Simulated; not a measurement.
# CuCoO2P, r2SCANh: a self-consistent calculation at fixed positions

Program: an electronic-structure code (development build), plane waves with its own PAW datasets. The cell is a crystal's, with a point defect. It was generated, and needn't be a real material.

## Input

Lengths are in Å, energies in eV and positions fractional. Keys for the starting density, mixing and convergence are left out.

```yaml
crystal:
  lattice:
    - [0.789061, -3.186131, -0.003796]
    - [0.766474, -1.505146, -2.771034]
    - [5.974723, 3.156259, 0.040887]
  atoms:
    - { symbol: Cu, position: [0.970492, 0.004637, 0.990583], spin: 1.0 }
    - { symbol: Co, position: [0.979808, 0.499286, 0.493891], spin: 3.0 }
    - { symbol: O, position: [0.198526, 0.906116, 0.323498] }
    - { symbol: O, position: [0.767424, 0.135352, 0.676644] }
    - { symbol: P, position: [0.463272, 0.744287, 0.734624] }
kpoints:
  mp_grid: { grid: [4, 4, 2], shift: [0, 0, 0] }
magnetization:
  spin_polarized: true
scf:
  occupations: { method: gaussian, width: 0.025 }
hamiltonian:
  pseudopotentials: { kind: paw }
  xc: r2scanh
basis:
  ecutwfc: 500
```

## Result

The hybrid ran on the mesh above. Its free energy and density were then corrected to a 7×6×3 mesh, by adding the change that an r2SCAN run showed between the two meshes.

- Free energy: -13650.4192 eV per cell, -2730.0838 eV per atom (its zero depends on the PAW datasets)
- Valence electrons: 53
- k-points at the start of the run: 20
- Spin: collinear
- Total spin moment of the cell: about 2.5 μB

Electrons near each atom are the smooth valence density's integral over a sphere (radii in Å: Cu 1.40, Co 1.39, O 0.95, P 1.39). The spheres may overlap, only waves up to 11 Å⁻¹ are summed, and the values aren't ionic charges. The spin moments are the program's own, from other spheres that don't overlap.

| Atom | Electrons | Spin moment, μB |
|---|---|---|
| Cu 1 | 18.51 | 0.03 |
| Co 2 | 16.61 | 2.08 |
| O 3 | 5.58 | 0.18 |
| O 4 | 5.87 | -0.03 |
| P 5 | 5.43 | -0.02 |

Long-wave Fourier components of the smooth valence density, as its integral over the cell times exp(-iG·r), in electrons:

| h k l | d, Å | Re | Im |
|---|---|---|---|
| 0 0 1 | 6.502 | -3.35 | 4.16 |
| 0 0 2 | 3.251 | 20.4 | 2.59 |
| 1 1 0 | 2.803 | 9.11 | -0.99 |
| 1 0 -1 | 2.795 | 8.26 | 2.91 |
| 0 1 0 | 2.771 | 8.20 | 0.21 |
| 1 1 -1 | 2.724 | 25.8 | 2.29 |
| 1 0 0 | 2.721 | 25.9 | 3.85 |
| 0 1 1 | 2.679 | 26.3 | 0.42 |
| 1 1 1 | 2.446 | 18.0 | 5.09 |
| 1 0 -2 | 2.438 | 18.4 | 0.81 |
| 0 1 -1 | 2.437 | 18.3 | -0.61 |
| 1 1 -2 | 2.297 | -4.86 | 0.59 |
| 1 0 1 | 2.297 | -4.93 | 0.03 |
| 0 1 2 | 2.260 | -4.72 | 0.63 |

This state isn't known to be the ground state. A hybrid can settle in a wrong state on a partly filled d or f shell, so these values are doubtful.
